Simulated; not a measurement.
# Ru2YbHg2, PBE: a self-consistent calculation at fixed positions

Program: an electronic-structure code (development build), plane waves with its own PAW datasets. The cell is a known structure type with other elements put in, then strained and with its atoms displaced. It was generated, and needn't be a real material.

## Input

Lengths are in Å, energies in eV and positions fractional. Keys for the starting density, mixing and convergence are left out.

```yaml
crystal:
  lattice:
    - [-0.000141, 4.480257, 0.000407]
    - [4.47957, -0.000141, 0.000156]
    - [2.239536, 2.239592, -5.127896]
  atoms:
    - { symbol: Ru, position: [0.757901, 0.247636, 0.504166] }
    - { symbol: Ru, position: [0.222072, 0.775854, 0.507665] }
    - { symbol: Yb, position: [0.97497, 0.962016, 0.013629] }
    - { symbol: Hg, position: [0.385675, 0.369391, 0.251518] }
    - { symbol: Hg, position: [0.590257, 0.616822, 0.774943] }
kpoints:
  mp_grid: { grid: [5, 5, 4], shift: [0.5, 0.5, 0.0] }
magnetization:
  spin_polarized: false
scf:
  occupations: { method: fermi_dirac }
  lower_state_search: "off"
hamiltonian:
  pseudopotentials: { kind: paw }
  xc: pbe
basis:
  ecutwfc: 420
```

## Result

- Free energy: -53176.1110 eV per cell, -10635.2222 eV per atom (its zero depends on the PAW datasets)
- Energy extrapolated to zero smearing: -53175.9459 eV per cell
- Valence electrons: 96
- k-points at the start of the run: 51
- Spin: not polarised

Electrons near each atom are the smooth valence density's integral over a sphere (radii in Å: Ru 1.40, Yb 1.40, Hg 1.40). The spheres may overlap, only waves up to 11 Å⁻¹ are summed, and the values aren't ionic charges.

| Atom | Electrons |
|---|---|
| Ru 1 | 15.07 |
| Ru 2 | 15.09 |
| Yb 3 | 21.91 |
| Hg 4 | 19.06 |
| Hg 5 | 18.99 |

Long-wave Fourier components of the smooth valence density, as its integral over the cell times exp(-iG·r), in electrons:

| h k l | d, Å | Re | Im |
|---|---|---|---|
| 0 0 1 | 5.128 | -3.77 | -0.97 |
| 1 0 0 | 4.106 | -2.89 | 1.32 |
| 1 0 1 | 4.105 | -3.54 | 1.45 |
| 0 1 0 | 4.105 | -1.14 | 3.43 |
| 0 1 1 | 4.105 | -6.57 | 4.10 |
| 1 -1 0 | 3.168 | 23.0 | -3.27 |
| 1 1 1 | 3.168 | 21.8 | 7.10 |
| 1 0 -1 | 2.718 | 24.9 | 5.43 |
| 0 1 -1 | 2.718 | 27.8 | 6.82 |
| 1 0 2 | 2.718 | 32.9 | -1.69 |
| 0 1 2 | 2.718 | 30.9 | -0.93 |
| 1 -1 -1 | 2.695 | 36.7 | 3.53 |
| 1 1 0 | 2.695 | 34.9 | 6.12 |
| 1 -1 1 | 2.695 | 30.7 | -0.77 |

This state isn't known to be the ground state.
